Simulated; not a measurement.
# SmNi2Sn2, a composed functional: a self-consistent calculation at fixed positions

Program: an electronic-structure code (development build), plane waves with its own PAW datasets. The cell matches entry 1539398 of the Crystallography Open Database, at 0.975 times its volume per atom.

## Input

Lengths are in Å, energies in eV and positions fractional. Keys for the starting density, mixing and convergence are left out.

```yaml
crystal:
  lattice:
    - [0.0, 4.354558, 0.0]
    - [4.354558, 0.0, 0.0]
    - [2.177279, 2.177279, -5.003131]
  atoms:
    - { symbol: Sm, position: [0.0, 0.0, 0.0] }
    - { symbol: Ni, position: [0.75, 0.25, 0.5] }
    - { symbol: Ni, position: [0.25, 0.75, 0.5] }
    - { symbol: Sn, position: [0.375, 0.375, 0.25] }
    - { symbol: Sn, position: [0.625, 0.625, 0.75] }
kpoints:
  mp_grid: { grid: [5, 5, 4], shift: [0.0, 0.0, 0.5] }
magnetization:
  spin_polarized: false
scf:
  occupations: { method: fermi_dirac }
  lower_state_search: "off"
hamiltonian:
  pseudopotentials: { kind: paw }
  xc: { exchange: { b88: 0.22, pbe: 0.78 }, correlation: pbe }
basis:
  ecutwfc: 420
```

## Result

- Free energy: -31988.1748 eV per cell, -6397.6350 eV per atom (its zero depends on the PAW datasets)
- Energy extrapolated to zero smearing: -31987.7351 eV per cell
- Valence electrons: 80
- k-points at the start of the run: 30
- Spin: not polarised

Electrons near each atom are the smooth valence density's integral over a sphere (radii in Å: Sm 1.40, Ni 1.38, Sn 1.40). The spheres may overlap, only waves up to 11 Å⁻¹ are summed, and the values aren't ionic charges.

| Atom | Electrons |
|---|---|
| Sm 1 | 13.70 |
| Ni 2 | 17.74 |
| Ni 3 | 17.74 |
| Sn 4 | 12.69 |
| Sn 5 | 12.69 |

Long-wave Fourier components of the smooth valence density, as its integral over the cell times exp(-iG·r), in electrons:

| h k l | d, Å | Re | Im |
|---|---|---|---|
| 0 0 1 | 5.003 | -20.0 | 0.00 |
| 0 1 0 | 3.993 | -3.30 | 0.00 |
| 0 1 1 | 3.993 | -3.30 | 0.00 |
| 1 0 0 | 3.993 | -3.30 | 0.00 |
| 1 0 1 | 3.993 | -3.30 | 0.00 |
| 1 1 1 | 3.079 | -2.13 | 0.00 |
| 1 -1 0 | 3.079 | -2.13 | 0.00 |
| 0 1 2 | 2.648 | 17.8 | 0.00 |
| 0 1 -1 | 2.648 | 17.8 | 0.00 |
| 1 0 2 | 2.648 | 17.8 | 0.00 |
| 1 0 -1 | 2.648 | 17.8 | 0.00 |
| 1 1 0 | 2.622 | 32.8 | 0.00 |
| 1 1 2 | 2.622 | 32.8 | 0.00 |
| 1 -1 1 | 2.622 | 32.8 | 0.00 |

This state isn't known to be the ground state.
